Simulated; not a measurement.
# O8Ta2Sn2, r2SCAN: a self-consistent calculation at fixed positions

Program: an electronic-structure code (development build), plane waves with its own PAW datasets. The cell is a known structure type with other elements put in, then strained and with its atoms displaced. It was generated, and needn't be a real material.

## Input

Lengths are in Å, energies in eV and positions fractional. Keys for the starting density, mixing and convergence are left out.

```yaml
crystal:
  lattice:
    - [4.786629, -0.067879, 0.091064]
    - [-0.081157, 5.961589, -0.052348]
    - [-0.029905, -0.04493, 5.320432]
  atoms:
    - { symbol: O, position: [0.231789, 0.10459, 0.595242] }
    - { symbol: O, position: [0.761639, 0.121203, 0.888772] }
    - { symbol: O, position: [0.763104, 0.887555, 0.389417] }
    - { symbol: O, position: [0.234915, 0.877924, 0.099879] }
    - { symbol: O, position: [0.282723, 0.396007, 0.073652] }
    - { symbol: O, position: [0.715837, 0.404687, 0.441162] }
    - { symbol: O, position: [0.714941, 0.595821, 0.937223] }
    - { symbol: O, position: [0.308482, 0.612111, 0.564974] }
    - { symbol: Ta, position: [0.496111, 0.663231, 0.255403] }
    - { symbol: Ta, position: [0.499526, 0.332355, 0.736705] }
    - { symbol: Sn, position: [0.997363, 0.18966, 0.243108] }
    - { symbol: Sn, position: [0.002064, 0.814594, 0.751812] }
kpoints:
  mp_grid: { grid: [4, 3, 4], shift: [0.5, 0.0, 0.0] }
magnetization:
  spin_polarized: false
scf:
  occupations: { method: fermi_dirac }
  lower_state_search: "off"
hamiltonian:
  pseudopotentials: { kind: paw }
  xc: r2scan
basis:
  ecutwfc: 500
```

## Result

- Free energy: -36521.1194 eV per cell, -3043.4266 eV per atom (its zero depends on the PAW datasets)
- Energy extrapolated to zero smearing: -36521.0594 eV per cell
- Valence electrons: 102
- k-points at the start of the run: 24
- Spin: not polarised

Electrons near each atom are the smooth valence density's integral over a sphere (radii in Å: O 0.95, Ta 1.40, Sn 1.40). The spheres may overlap, only waves up to 11 Å⁻¹ are summed, and the values aren't ionic charges.

| Atom | Electrons |
|---|---|
| O 1 | 5.73 |
| O 2 | 5.71 |
| O 3 | 5.73 |
| O 4 | 5.71 |
| O 5 | 5.81 |
| O 6 | 5.83 |
| O 7 | 5.80 |
| O 8 | 5.85 |
| Ta 9 | 11.74 |
| Ta 10 | 11.58 |
| Sn 11 | 12.27 |
| Sn 12 | 12.25 |

Long-wave Fourier components of the smooth valence density, as its integral over the cell times exp(-iG·r), in electrons:

| h k l | d, Å | Re | Im |
|---|---|---|---|
| 0 1 0 | 5.959 | -2.68 | 0.26 |
| 0 0 1 | 5.319 | -0.79 | -0.28 |
| 1 0 0 | 4.786 | -0.66 | 0.07 |
| 0 1 -1 | 4.002 | 0.49 | -0.82 |
| 0 1 1 | 3.936 | -0.27 | 0.43 |
| 1 -1 0 | 3.783 | 19.6 | -0.08 |
| 1 1 0 | 3.682 | 21.3 | -1.16 |
| 1 0 1 | 3.581 | 1.46 | -0.30 |
| 1 0 -1 | 3.535 | 2.47 | 0.16 |
| 1 -1 1 | 3.114 | 25.0 | -0.15 |
| 1 -1 -1 | 3.053 | -26.0 | 0.84 |
| 1 1 -1 | 3.028 | 22.7 | -0.52 |
| 1 1 1 | 3.027 | -24.5 | 1.47 |
| 0 2 0 | 2.980 | -10.2 | 0.11 |

This state isn't known to be the ground state.
